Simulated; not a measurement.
# Hg2S2GeLiAl, a composed functional: a self-consistent calculation at fixed positions

Program: an electronic-structure code (development build), plane waves with its own PAW datasets. The cell is a stack of two films. It was generated, and needn't be a real material.

## Input

Lengths are in Å, energies in eV and positions fractional. Keys for the starting density, mixing and convergence are left out.

```yaml
crystal:
  lattice:
    - [4.21694, -0.048739, -0.032386]
    - [2.06626, 3.601055, 0.007917]
    - [-0.082017, 0.070504, 10.623155]
  atoms:
    - { symbol: Hg, position: [0.603507, 0.523123, 0.1049] }
    - { symbol: Hg, position: [0.919847, 0.84695, 0.420246] }
    - { symbol: S, position: [0.90424, 0.857521, 0.18005] }
    - { symbol: S, position: [0.284558, 0.174624, 0.494248] }
    - { symbol: Ge, position: [0.185566, 0.165394, 0.944813] }
    - { symbol: Li, position: [0.17913, 0.125828, 0.71412] }
    - { symbol: Al, position: [0.90778, 0.776406, 0.835218] }
kpoints:
  mp_grid: { grid: [5, 5, 2], shift: [0.0, 0.0, 0.0] }
magnetization:
  spin_polarized: false
scf:
  occupations: { method: fermi_dirac }
  lower_state_search: "off"
hamiltonian:
  pseudopotentials: { kind: paw }
  xc:
    exchange: { pbe: { weight: 1.0, kappa: 0.882, mu: 0.1759 } }
    correlation: pbesol
basis:
  ecutwfc: 420
```

## Result

- Free energy: -34328.7144 eV per cell, -4904.1021 eV per atom (its zero depends on the PAW datasets)
- Energy extrapolated to zero smearing: -34328.6674 eV per cell
- Valence electrons: 72
- k-points at the start of the run: 26
- Spin: not polarised

Electrons near each atom are the smooth valence density's integral over a sphere (radii in Å: Hg 1.40, S 1.32, Ge 1.40, Li 1.40, Al 1.40). The spheres may overlap, only waves up to 11 Å⁻¹ are summed, and the values aren't ionic charges.

| Atom | Electrons |
|---|---|
| Hg 1 | 18.63 |
| Hg 2 | 18.62 |
| S 3 | 5.35 |
| S 4 | 5.31 |
| Ge 5 | 12.92 |
| Li 6 | 2.84 |
| Al 7 | 1.93 |

Long-wave Fourier components of the smooth valence density, as its integral over the cell times exp(-iG·r), in electrons:

| h k l | d, Å | Re | Im |
|---|---|---|---|
| 0 0 1 | 10.621 | 8.47 | -16.6 |
| 0 0 2 | 5.311 | 21.4 | 3.01 |
| 1 0 0 | 3.681 | 9.17 | 2.91 |
| 0 1 0 | 3.624 | 4.72 | 3.54 |
| 1 1 0 | 3.608 | 1.02 | -3.19 |
| 0 0 3 | 3.541 | -7.40 | -18.8 |
| 1 0 -1 | 3.500 | -28.3 | -4.99 |
| 1 0 1 | 3.457 | 1.08 | -2.32 |
| 0 1 1 | 3.444 | -1.02 | -6.21 |
| 1 1 -1 | 3.423 | -3.70 | -15.0 |
| 0 1 -1 | 3.417 | -26.2 | -18.0 |
| 1 1 1 | 3.410 | 11.3 | -34.4 |
| 1 0 -2 | 3.054 | -4.94 | -23.8 |
| 0 1 2 | 3.012 | 2.67 | 16.4 |

This state isn't known to be the ground state.
